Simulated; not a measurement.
# Nb2P2O10, revPBE: a self-consistent calculation at fixed positions

Program: an electronic-structure code (development build), plane waves with its own PAW datasets. The cell matches entry 1517698 of the Crystallography Open Database, at 1.024 times its volume per atom.

## Input

Lengths are in Å, energies in eV and positions fractional. Keys for the starting density, mixing and convergence are left out.

```yaml
crystal:
  lattice:
    - [6.43789472, 0.0, 0.0]
    - [0.0, 6.43789472, 0.0]
    - [0.0, 0.0, 4.136206]
  atoms:
    - { symbol: Nb, position: [0.25, 0.25, 0.7828] }
    - { symbol: Nb, position: [0.75, 0.75, 0.2172] }
    - { symbol: P, position: [0.25, 0.75, 0.5] }
    - { symbol: P, position: [0.75, 0.25, 0.5] }
    - { symbol: O, position: [0.25, 0.25, 0.2172] }
    - { symbol: O, position: [0.75, 0.75, 0.7828] }
    - { symbol: O, position: [0.7737, 0.4462, 0.2902] }
    - { symbol: O, position: [0.0538, 0.7737, 0.2902] }
    - { symbol: O, position: [0.7263, 0.0538, 0.2902] }
    - { symbol: O, position: [0.4462, 0.7263, 0.2902] }
    - { symbol: O, position: [0.2263, 0.5538, 0.7098] }
    - { symbol: O, position: [0.9462, 0.2263, 0.7098] }
    - { symbol: O, position: [0.2737, 0.9462, 0.7098] }
    - { symbol: O, position: [0.5538, 0.2737, 0.7098] }
kpoints:
  mp_grid: { grid: [3, 3, 4], shift: [0.5, 0.5, 0.0] }
magnetization:
  spin_polarized: false
scf:
  occupations: { method: fermi_dirac, width: 0.0623 }
  lower_state_search: "off"
hamiltonian:
  pseudopotentials: { kind: paw }
  xc: revpbe
basis:
  ecutwfc: 420
```

## Result

- Free energy: -16327.0708 eV per cell, -1166.2193 eV per atom (its zero depends on the PAW datasets)
- Energy extrapolated to zero smearing: -16327.0708 eV per cell
- Valence electrons: 96
- k-points at the start of the run: 9
- Spin: not polarised

Electrons near each atom are the smooth valence density's integral over a sphere (radii in Å: Nb 1.40, P 1.39, O 0.95). The spheres may overlap, only waves up to 11 Å⁻¹ are summed, and the values aren't ionic charges.

| Atom | Electrons |
|---|---|
| Nb 1 | 12.06 |
| Nb 2 | 12.06 |
| P 3 | 9.63 |
| P 4 | 9.63 |
| O 5 | 5.72 |
| O 6 | 5.72 |
| O 7 | 5.95 |
| O 8 | 5.95 |
| O 9 | 5.95 |
| O 10 | 5.95 |
| O 11 | 5.95 |
| O 12 | 5.95 |
| O 13 | 5.95 |
| O 14 | 5.95 |

Long-wave Fourier components of the smooth valence density, as its integral over the cell times exp(-iG·r), in electrons:

| h k l | d, Å | Re | Im |
|---|---|---|---|
| 1 1 0 | 4.552 | -9.33 | 0.00 |
| 1 -1 0 | 4.552 | 9.33 | 0.00 |
| 0 0 1 | 4.136 | -9.71 | 0.00 |
| 0 1 1 | 3.480 | 17.6 | 0.00 |
| 0 1 -1 | 3.480 | -17.6 | 0.00 |
| 1 0 1 | 3.480 | 17.6 | 0.00 |
| 1 0 -1 | 3.480 | -17.6 | 0.00 |
| 0 2 0 | 3.219 | -30.1 | 0.00 |
| 2 0 0 | 3.219 | -30.1 | 0.00 |
| 1 1 1 | 3.061 | -10.7 | 0.00 |
| 1 1 -1 | 3.061 | -10.7 | 0.00 |
| 1 -1 1 | 3.061 | 10.7 | 0.00 |
| 1 -1 -1 | 3.061 | 10.7 | 0.00 |
| 0 2 1 | 2.540 | -1.37 | 0.00 |

This state isn't known to be the ground state.
